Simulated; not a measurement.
# Sr2Re2I2, r2SCAN: a self-consistent calculation at fixed positions

Program: an electronic-structure code (development build), plane waves with its own PAW datasets. The cell is a known structure type with other elements put in, at an estimated volume. It was generated, and needn't be a real material.

## Input

Lengths are in Å, energies in eV and positions fractional. Keys for the starting density, mixing and convergence are left out.

```yaml
crystal:
  lattice:
    - [4.48666673, 0.0, 0.0]
    - [0.0, 4.48666673, 0.0]
    - [0.0, 0.0, 8.67360738]
  atoms:
    - { symbol: Sr, position: [0.0, 0.5, 0.2] }
    - { symbol: Sr, position: [0.5, 0.0, 0.8] }
    - { symbol: Re, position: [0.0, 0.0, 0.0] }
    - { symbol: Re, position: [0.5, 0.5, 0.0] }
    - { symbol: I, position: [0.0, 0.5, 0.7] }
    - { symbol: I, position: [0.5, 0.0, 0.3] }
kpoints:
  mp_grid: { grid: [4, 4, 2], shift: [0.5, 0.5, 0.0] }
magnetization:
  spin_polarized: false
scf:
  occupations: { method: fermi_dirac, width: 0.0203 }
  lower_state_search: "off"
hamiltonian:
  pseudopotentials: { kind: paw }
  xc: r2scan
basis:
  ecutwfc: 500
```

## Result

- Free energy: -43920.8427 eV per cell, -7320.1404 eV per atom (its zero depends on the PAW datasets)
- Energy extrapolated to zero smearing: -43920.8353 eV per cell
- Valence electrons: 84
- k-points at the start of the run: 6
- Spin: not polarised

Electrons near each atom are the smooth valence density's integral over a sphere (radii in Å: Sr 1.40, Re 1.40, I 1.40). The spheres may overlap, only waves up to 11 Å⁻¹ are summed, and the values aren't ionic charges.

| Atom | Electrons |
|---|---|
| Sr 1 | 8.37 |
| Sr 2 | 8.37 |
| Re 3 | 13.52 |
| Re 4 | 13.52 |
| I 5 | 15.11 |
| I 6 | 15.11 |

Long-wave Fourier components of the smooth valence density, as its integral over the cell times exp(-iG·r), in electrons:

| h k l | d, Å | Re | Im |
|---|---|---|---|
| 0 0 1 | 8.674 | 23.6 | 0.00 |
| 0 0 2 | 4.337 | -9.28 | 0.00 |
| 0 1 1 | 3.985 | 0.00 | -11.8 |
| 0 1 -1 | 3.985 | 0.00 | 11.8 |
| 1 0 1 | 3.985 | 0.00 | 11.8 |
| 1 0 -1 | 3.985 | 0.00 | -11.8 |
| 1 1 0 | 3.173 | -13.5 | 0.00 |
| 1 -1 0 | 3.173 | -13.5 | 0.00 |
| 0 1 2 | 3.118 | 0.00 | 18.2 |
| 0 1 -2 | 3.118 | 0.00 | -18.2 |
| 1 0 2 | 3.118 | 0.00 | -18.2 |
| 1 0 -2 | 3.118 | 0.00 | 18.2 |
| 1 1 1 | 2.979 | 19.7 | 0.00 |
| 1 1 -1 | 2.979 | 19.7 | 0.00 |

This state isn't known to be the ground state.
